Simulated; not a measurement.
# Li4Pd6Lu6, a composed functional: a self-consistent calculation at fixed positions

Program: an electronic-structure code (development build), plane waves with its own PAW datasets. The cell is a known structure type with other elements put in, at an estimated volume. It was generated, and needn't be a real material.

## Input

Lengths are in Å, energies in eV and positions fractional. Keys for the starting density, mixing and convergence are left out.

```yaml
crystal:
  lattice:
    - [3.832956, 0.0, 0.0]
    - [1.916478, -5.070752, 0.0]
    - [0.0, 0.0, -13.604524]
  atoms:
    - { symbol: Li, position: [0.711, 0.578, 0.92] }
    - { symbol: Li, position: [0.289, 0.422, 0.42] }
    - { symbol: Li, position: [0.289, 0.422, 0.08] }
    - { symbol: Li, position: [0.711, 0.578, 0.58] }
    - { symbol: Pd, position: [0.127, 0.746, 0.956] }
    - { symbol: Pd, position: [0.873, 0.254, 0.456] }
    - { symbol: Pd, position: [0.873, 0.254, 0.044] }
    - { symbol: Pd, position: [0.127, 0.746, 0.544] }
    - { symbol: Lu, position: [0.428, 0.144, 0.895] }
    - { symbol: Lu, position: [0.572, 0.856, 0.395] }
    - { symbol: Lu, position: [0.572, 0.856, 0.105] }
    - { symbol: Lu, position: [0.428, 0.144, 0.605] }
    - { symbol: Lu, position: [0.138, 0.724, 0.75] }
    - { symbol: Lu, position: [0.862, 0.276, 0.25] }
    - { symbol: Pd, position: [0.836, 0.328, 0.75] }
    - { symbol: Pd, position: [0.164, 0.672, 0.25] }
kpoints:
  mp_grid: { grid: [5, 4, 2], shift: [0.0, 0.5, 0.5] }
magnetization:
  spin_polarized: false
scf:
  occupations: { method: fermi_dirac, width: 0.0189 }
  lower_state_search: "off"
hamiltonian:
  pseudopotentials: { kind: paw }
  xc: { exchange: { b88: 0.6, rpbe: 0.4 }, correlation: lyp }
basis:
  ecutwfc: 420
```

## Result

- Free energy: -131210.6831 eV per cell, -8200.6677 eV per atom (its zero depends on the PAW datasets)
- Energy extrapolated to zero smearing: -131210.6779 eV per cell
- Valence electrons: 270
- k-points at the start of the run: 10
- Spin: not polarised

Electrons near each atom are the smooth valence density's integral over a sphere (radii in Å: Li 1.40, Pd 1.40, Lu 1.40). The spheres may overlap, only waves up to 11 Å⁻¹ are summed, and the values aren't ionic charges.

| Atom | Electrons |
|---|---|
| Li 1 | 4.01 |
| Li 2 | 4.01 |
| Li 3 | 4.01 |
| Li 4 | 4.01 |
| Pd 5 | 17.63 |
| Pd 6 | 17.63 |
| Pd 7 | 17.63 |
| Pd 8 | 17.63 |
| Lu 9 | 23.02 |
| Lu 10 | 23.02 |
| Lu 11 | 23.02 |
| Lu 12 | 23.02 |
| Lu 13 | 23.01 |
| Lu 14 | 23.01 |
| Pd 15 | 17.50 |
| Pd 16 | 17.50 |

Long-wave Fourier components of the smooth valence density, as its integral over the cell times exp(-iG·r), in electrons:

| h k l | d, Å | Re | Im |
|---|---|---|---|
| 0 0 2 | 6.802 | 5.85 | 0.00 |
| 0 1 0 | 5.071 | 21.2 | 0.00 |
| 0 1 1 | 4.751 | 6.96 | 0.00 |
| 0 1 -1 | 4.751 | -6.96 | 0.00 |
| 0 1 2 | 4.066 | 26.5 | 0.00 |
| 0 1 -2 | 4.066 | 26.5 | 0.00 |
| 1 0 0 | 3.585 | 5.03 | 0.00 |
| 1 1 0 | 3.585 | 5.03 | 0.00 |
| 1 0 1 | 3.467 | 32.2 | 0.00 |
| 1 0 -1 | 3.467 | -32.2 | 0.00 |
| 1 1 1 | 3.467 | -32.3 | 0.00 |
| 1 1 -1 | 3.467 | 32.3 | 0.00 |
| 0 0 4 | 3.401 | 17.4 | 0.00 |
| 0 1 3 | 3.380 | 25.1 | 0.00 |

This state isn't known to be the ground state.
